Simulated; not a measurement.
# Cr2O4H2, a composed functional: a self-consistent calculation at fixed positions

Program: an electronic-structure code (development build), plane waves with its own PAW datasets. The cell is strained, with displaced atoms. It was generated, and needn't be a real material.

## Input

Lengths are in Å, energies in eV and positions fractional. Keys for the starting density, mixing and convergence are left out.

```yaml
crystal:
  lattice:
    - [4.984065, -0.003121, -0.008321]
    - [-0.002759, 4.386772, 0.002597]
    - [-0.005126, 0.00181, 3.070188]
  atoms:
    - { symbol: Cr, position: [0.999253, 0.277069, 0.993356] }
    - { symbol: Cr, position: [0.486183, 0.762146, 0.507695] }
    - { symbol: O, position: [0.381218, 0.460339, 0.029732] }
    - { symbol: O, position: [0.886708, 0.506337, 0.496348] }
    - { symbol: O, position: [0.665585, 0.003606, 0.003159] }
    - { symbol: O, position: [0.170195, 0.977371, 0.481388] }
    - { symbol: H, position: [0.553747, 0.202602, 0.982946] }
    - { symbol: H, position: [0.001533, 0.782457, 0.496362] }
kpoints:
  mp_grid: { grid: [4, 4, 6], shift: [0.0, 0.0, 0.0] }
magnetization:
  spin_polarized: false
scf:
  occupations: { method: gaussian, width: 0.037 }
  lower_state_search: "off"
hamiltonian:
  pseudopotentials: { kind: paw }
  xc: { exchange: r2scan, correlation: pbesol }
basis:
  ecutwfc: 500
```

## Result

- Free energy: -9084.0190 eV per cell, -1135.5024 eV per atom (its zero depends on the PAW datasets)
- Energy extrapolated to zero smearing: -9084.0168 eV per cell
- Valence electrons: 54
- k-points at the start of the run: 52
- Spin: not polarised

Electrons near each atom are the smooth valence density's integral over a sphere (radii in Å: Cr 1.40, O 0.95, H 0.66). The spheres may overlap, only waves up to 11 Å⁻¹ are summed, and the values aren't ionic charges.

| Atom | Electrons |
|---|---|
| Cr 1 | 13.74 |
| Cr 2 | 13.71 |
| O 3 | 5.70 |
| O 4 | 5.78 |
| O 5 | 5.89 |
| O 6 | 5.80 |
| H 7 | 0.96 |
| H 8 | 0.74 |

Long-wave Fourier components of the smooth valence density, as the integral over the cell of the density times exp(-iG·r), in electrons:

| h k l | d, Å | Re | Im |
|---|---|---|---|
| 1 0 0 | 4.984 | 0.05 | -0.98 |
| 0 1 0 | 4.387 | -0.64 | -0.33 |
| 1 -1 0 | 3.295 | -3.67 | 17.0 |
| 1 1 0 | 3.291 | -1.95 | -16.9 |
| 0 0 1 | 3.070 | -0.02 | -0.70 |
| 1 0 -1 | 2.618 | 6.74 | 2.41 |
| 1 0 1 | 2.610 | 5.19 | 2.80 |
| 0 1 1 | 2.517 | -1.81 | -18.5 |
| 0 1 -1 | 2.514 | -1.56 | -19.0 |
| 2 0 0 | 2.492 | 13.7 | 2.26 |
| 1 -1 -1 | 2.250 | 2.88 | 11.1 |
| 1 1 -1 | 2.246 | -1.40 | 11.5 |
| 1 1 1 | 2.243 | 0.31 | 10.5 |
| 1 -1 1 | 2.243 | 1.45 | 9.56 |

This state isn't known to be the ground state. Spin polarisation was switched off, and a magnetic state may lie much lower.
